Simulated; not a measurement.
# Bi2O4Br2Sr2, a composed functional: a self-consistent calculation at fixed positions

Program: an electronic-structure code (development build), plane waves with its own PAW datasets. The cell is strained, with displaced atoms. It was generated, and needn't be a real material.

## Input

Lengths are in Å, energies in eV and positions fractional. Keys for the starting density, mixing and convergence are left out.

```yaml
crystal:
  lattice:
    - [5.837515, 0.008736, -0.014363]
    - [2.909045, -6.425546, -0.000869]
    - [0.01406, 0.005558, -5.698739]
  atoms:
    - { symbol: Bi, position: [0.130416, 0.811774, 0.73361] }
    - { symbol: Bi, position: [0.922698, 0.146196, 0.252409] }
    - { symbol: O, position: [0.224703, 0.009131, 0.075068] }
    - { symbol: O, position: [0.821522, 0.983979, 0.494964] }
    - { symbol: O, position: [0.798437, 0.986737, 0.00644] }
    - { symbol: O, position: [0.246471, 0.011821, 0.492548] }
    - { symbol: Br, position: [0.701699, 0.515483, 0.731384] }
    - { symbol: Br, position: [0.258985, 0.507289, 0.204599] }
    - { symbol: Sr, position: [0.413215, 0.174323, 0.770432] }
    - { symbol: Sr, position: [0.593591, 0.792907, 0.263894] }
kpoints:
  mp_grid: { grid: [2, 2, 2], shift: [0, 0, 0] }
magnetization:
  spin_polarized: false
scf:
  occupations: { method: fermi_dirac }
hamiltonian:
  pseudopotentials: { kind: paw }
  xc: { exchange: pbe, correlation: pbe, exx: { coeff: 0.369 } }
basis:
  ecutwfc: 420
```

## Result

The hybrid ran on the mesh above. Its free energy and density were then corrected to a 4×3×3 mesh, by adding the change that a PBE run showed between the two meshes.

- Free energy: -39738.7207 eV per cell, -3973.8721 eV per atom (its zero depends on the PAW datasets)
- Valence electrons: 88
- k-points at the start of the run: 8
- Spin: not polarised

Electrons near each atom are the smooth valence density's integral over a sphere (radii in Å: Bi 1.40, O 0.95, Br 1.40, Sr 1.40). The spheres may overlap, only waves up to 11 Å⁻¹ are summed, and the values aren't ionic charges.

| Atom | Electrons |
|---|---|
| Bi 1 | 12.58 |
| Bi 2 | 13.25 |
| O 3 | 5.83 |
| O 4 | 5.78 |
| O 5 | 5.72 |
| O 6 | 5.75 |
| Br 7 | 6.13 |
| Br 8 | 6.13 |
| Sr 9 | 8.03 |
| Sr 10 | 8.09 |

Long-wave Fourier components of the smooth valence density, as the integral over the cell of the density times exp(-iG·r), in electrons:

| h k l | d, Å | Re | Im |
|---|---|---|---|
| 0 1 0 | 6.430 | 29.6 | 3.32 |
| 0 0 1 | 5.699 | -0.74 | -3.37 |
| 1 0 0 | 5.322 | 9.07 | -3.67 |
| 1 1 0 | 5.309 | 14.8 | -2.12 |
| 0 1 -1 | 4.269 | 4.83 | 2.25 |
| 0 1 1 | 4.261 | -7.99 | -6.40 |
| 1 0 1 | 3.900 | 6.82 | -4.54 |
| 1 1 1 | 3.892 | -9.92 | 2.76 |
| 1 0 -1 | 3.879 | -8.84 | 2.87 |
| 1 1 -1 | 3.878 | 7.53 | 3.18 |
| 1 -1 0 | 3.460 | 7.02 | -0.18 |
| 1 2 0 | 3.450 | 5.09 | 0.51 |
| 0 2 0 | 3.215 | 9.73 | -4.19 |
| 1 -1 1 | 2.963 | 26.8 | -3.45 |

This state isn't known to be the ground state.
